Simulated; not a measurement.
# Ag2HgDy3Ge3, r2SCAN: a self-consistent calculation at fixed positions

Program: an electronic-structure code (development build), plane waves with its own PAW datasets. The cell is a crystal's, with a point defect. It was generated, and needn't be a real material.

## Input

Lengths are in Å, energies in eV and positions fractional. Keys for the starting density, mixing and convergence are left out.

```yaml
crystal:
  lattice:
    - [3.535521, 6.211335, -0.056138]
    - [-3.445475, 6.159347, -0.058808]
    - [0.001578, -0.039234, 4.262874]
  atoms:
    - { symbol: Ag, position: [0.318658, 0.346049, 0.508815] }
    - { symbol: Ag, position: [0.632408, 0.710973, 0.503831] }
    - { symbol: Hg, position: [0.014299, 0.97155, 0.994842] }
    - { symbol: Dy, position: [0.605055, 0.404355, 0.971109] }
    - { symbol: Dy, position: [0.443765, 0.985475, 0.038669] }
    - { symbol: Dy, position: [0.031104, 0.576149, 0.050779] }
    - { symbol: Ge, position: [0.22674, 0.757051, 0.501763] }
    - { symbol: Ge, position: [0.743639, 0.00715, 0.533309] }
    - { symbol: Ge, position: [0.978396, 0.232368, 0.525615] }
kpoints:
  mp_grid: { grid: [3, 3, 4], shift: [0.5, 0.0, 0.0] }
magnetization:
  spin_polarized: false
scf:
  occupations: { method: fermi_dirac }
  lower_state_search: standard
hamiltonian:
  pseudopotentials: { kind: paw }
  xc: r2scan
basis:
  ecutwfc: 500
```

## Result

- Free energy: -73786.2613 eV per cell, -8198.4735 eV per atom (its zero depends on the PAW datasets)
- Energy extrapolated to zero smearing: -73785.7754 eV per cell
- Valence electrons: 160
- k-points at the start of the run: 19
- Spin: not polarised

Electrons near each atom are the smooth valence density's integral over a sphere (radii in Å: Ag 1.40, Hg 1.40, Dy 1.40, Ge 1.40). The spheres may overlap, only waves up to 11 Å⁻¹ are summed, and the values aren't ionic charges.

| Atom | Electrons |
|---|---|
| Ag 1 | 18.34 |
| Ag 2 | 18.35 |
| Hg 3 | 19.00 |
| Dy 4 | 17.89 |
| Dy 5 | 17.97 |
| Dy 6 | 17.94 |
| Ge 7 | 13.11 |
| Ge 8 | 13.07 |
| Ge 9 | 12.94 |

Long-wave Fourier components of the smooth valence density, as its integral over the cell times exp(-iG·r), in electrons:

| h k l | d, Å | Re | Im |
|---|---|---|---|
| 1 1 0 | 6.184 | 3.07 | 6.08 |
| 1 0 0 | 6.118 | -0.30 | -1.33 |
| 0 1 0 | 6.041 | 5.52 | 4.86 |
| 0 0 1 | 4.262 | -4.14 | 0.26 |
| 2 1 0 | 3.573 | 28.4 | 13.3 |
| 1 1 -1 | 3.540 | 6.46 | -8.17 |
| 1 2 0 | 3.527 | 12.4 | -11.7 |
| 1 0 -1 | 3.511 | 12.6 | 2.66 |
| 0 1 -1 | 3.499 | -2.08 | -0.48 |
| 1 -1 0 | 3.490 | 5.38 | 3.52 |
| 1 0 1 | 3.484 | 1.83 | -0.65 |
| 1 1 1 | 3.479 | 7.31 | 10.6 |
| 0 1 1 | 3.467 | 9.22 | 1.03 |
| 2 2 0 | 3.092 | 16.2 | -3.83 |

This state isn't known to be the ground state.
